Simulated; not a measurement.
# Fe2C2O6, r2SCAN: a self-consistent calculation at fixed positions

Program: an electronic-structure code (development build), plane waves with its own PAW datasets. The cell matches entry 9016476 of the Crystallography Open Database, at 0.982 times its volume per atom.

## Input

Lengths are in Å, energies in eV and positions fractional. Keys for the starting density, mixing and convergence are left out.

```yaml
crystal:
  lattice:
    - [2.23762874, 1.29190007, 4.38380398]
    - [-2.23762874, 1.29190007, 4.38380398]
    - [0.0, -2.58379021, 4.38380398]
  atoms:
    - { symbol: Fe, position: [0.0, 0.0, 0.0] }
    - { symbol: Fe, position: [0.5, 0.5, 0.5] }
    - { symbol: C, position: [0.25, 0.25, 0.25] }
    - { symbol: C, position: [0.75, 0.75, 0.75] }
    - { symbol: O, position: [0.5288, 0.9712, 0.25] }
    - { symbol: O, position: [0.25, 0.5288, 0.9712] }
    - { symbol: O, position: [0.9712, 0.25, 0.5288] }
    - { symbol: O, position: [0.4712, 0.0288, 0.75] }
    - { symbol: O, position: [0.75, 0.4712, 0.0288] }
    - { symbol: O, position: [0.0288, 0.75, 0.4712] }
kpoints:
  mp_grid: { grid: [5, 5, 5], shift: [0.5, 0.5, 0.5] }
magnetization:
  spin_polarized: false
scf:
  occupations: { method: fermi_dirac, width: 0.0704 }
  lower_state_search: "off"
hamiltonian:
  pseudopotentials: { kind: paw }
  xc: r2scan
basis:
  ecutwfc: 500
```

## Result

- Free energy: -12882.6615 eV per cell, -1288.2662 eV per atom (its zero depends on the PAW datasets)
- Energy extrapolated to zero smearing: -12882.6615 eV per cell
- Valence electrons: 76
- k-points at the start of the run: 19
- Spin: not polarised

Electrons near each atom are the smooth valence density's integral over a sphere (radii in Å: Fe 1.40, C 1.06, O 0.95). The spheres may overlap, only waves up to 11 Å⁻¹ are summed, and the values aren't ionic charges.

| Atom | Electrons |
|---|---|
| Fe 1 | 16.55 |
| Fe 2 | 16.55 |
| C 3 | 6.46 |
| C 4 | 6.46 |
| O 5 | 6.13 |
| O 6 | 6.13 |
| O 7 | 6.13 |
| O 8 | 6.13 |
| O 9 | 6.13 |
| O 10 | 6.13 |

Long-wave Fourier components of the smooth valence density, as its integral over the cell times exp(-iG·r), in electrons:

| h k l | d, Å | Re | Im |
|---|---|---|---|
| 0 1 1 | 3.339 | 13.6 | 0.00 |
| 1 0 1 | 3.339 | 13.6 | 0.00 |
| 1 1 0 | 3.339 | 13.6 | 0.00 |
| 1 2 1 | 2.507 | 28.6 | 0.00 |
| 2 1 1 | 2.507 | 28.6 | 0.00 |
| 1 1 2 | 2.507 | 28.6 | 0.00 |
| 0 1 -1 | 2.238 | 12.3 | 0.00 |
| 1 0 -1 | 2.238 | 12.3 | 0.00 |
| 1 -1 0 | 2.238 | 12.3 | 0.00 |
| 2 2 2 | 2.192 | -4.74 | 0.00 |
| 0 2 1 | 1.993 | 14.1 | 0.00 |
| 1 2 0 | 1.993 | -14.1 | 0.00 |
| 2 0 1 | 1.993 | -14.1 | 0.00 |
| 2 1 0 | 1.993 | 14.1 | 0.00 |

This state isn't known to be the ground state.
